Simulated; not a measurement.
# Pt4Zr4Ge4, r2SCAN: a self-consistent calculation at fixed positions

Program: an electronic-structure code (development build), plane waves with its own PAW datasets. The cell is disordered. It was generated, and needn't be a real material.

## Input

Lengths are in Å, energies in eV and positions fractional. Keys for the starting density, mixing and convergence are left out.

```yaml
crystal:
  lattice:
    - [5.414838, 0.009122, -0.52114]
    - [-0.038284, 5.66561, 1.124276]
    - [-1.013579, -0.412917, 6.936793]
  atoms:
    - { symbol: Pt, position: [0.980549, 0.169109, 0.776954] }
    - { symbol: Pt, position: [0.556185, 0.011012, 0.808331] }
    - { symbol: Pt, position: [0.14206, 0.302042, 0.109896] }
    - { symbol: Pt, position: [0.76966, 0.618979, 0.449969] }
    - { symbol: Zr, position: [0.17273, 0.037714, 0.469298] }
    - { symbol: Zr, position: [0.762564, 0.56391, 0.843488] }
    - { symbol: Zr, position: [0.267375, 0.492999, 0.586749] }
    - { symbol: Zr, position: [0.128928, 0.760044, 0.160001] }
    - { symbol: Ge, position: [0.547638, 0.12516, 0.126481] }
    - { symbol: Ge, position: [0.529433, 0.526286, 0.13479] }
    - { symbol: Ge, position: [0.174104, 0.791498, 0.803325] }
    - { symbol: Ge, position: [0.683632, 0.024244, 0.468311] }
kpoints:
  mp_grid: { grid: [4, 3, 3], shift: [0.5, 0.5, 0.5] }
magnetization:
  spin_polarized: false
scf:
  occupations: { method: fermi_dirac }
  lower_state_search: "off"
hamiltonian:
  pseudopotentials: { kind: paw }
  xc: r2scan
basis:
  ecutwfc: 500
```

## Result

- Free energy: -84139.6631 eV per cell, -7011.6386 eV per atom (its zero depends on the PAW datasets)
- Energy extrapolated to zero smearing: -84139.5173 eV per cell
- Valence electrons: 176
- k-points at the start of the run: 18
- Spin: not polarised

Electrons near each atom are the smooth valence density's integral over a sphere (radii in Å: Pt 1.40, Zr 1.40, Ge 1.40). The spheres may overlap, only waves up to 11 Å⁻¹ are summed, and the values aren't ionic charges.

| Atom | Electrons |
|---|---|
| Pt 1 | 17.39 |
| Pt 2 | 17.32 |
| Pt 3 | 17.35 |
| Pt 4 | 17.18 |
| Zr 5 | 10.35 |
| Zr 6 | 10.30 |
| Zr 7 | 10.17 |
| Zr 8 | 10.23 |
| Ge 9 | 13.34 |
| Ge 10 | 13.47 |
| Ge 11 | 13.67 |
| Ge 12 | 13.36 |

Long-wave Fourier components of the smooth valence density, as the integral over the cell of the density times exp(-iG·r), in electrons:

| h k l | d, Å | Re | Im |
|---|---|---|---|
| 0 0 1 | 6.759 | 7.07 | 9.80 |
| 0 1 0 | 5.723 | 10.1 | -4.71 |
| 1 0 0 | 5.283 | -0.20 | 1.56 |
| 1 0 -1 | 4.745 | -3.25 | -26.3 |
| 0 1 1 | 4.688 | -8.00 | 4.18 |
| 0 1 -1 | 4.105 | -0.58 | -28.3 |
| 1 1 0 | 3.899 | -9.08 | -1.16 |
| 1 -1 0 | 3.864 | -2.43 | 1.83 |
| 1 -1 -1 | 3.817 | 1.03 | 14.7 |
| 1 0 1 | 3.752 | -6.90 | -1.71 |
| 1 1 -1 | 3.508 | -2.38 | -6.95 |
| 0 0 2 | 3.379 | -4.33 | -6.17 |
| 1 1 1 | 3.261 | 12.6 | 5.01 |
| 1 0 -2 | 3.214 | 19.7 | 0.67 |

This state isn't known to be the ground state.
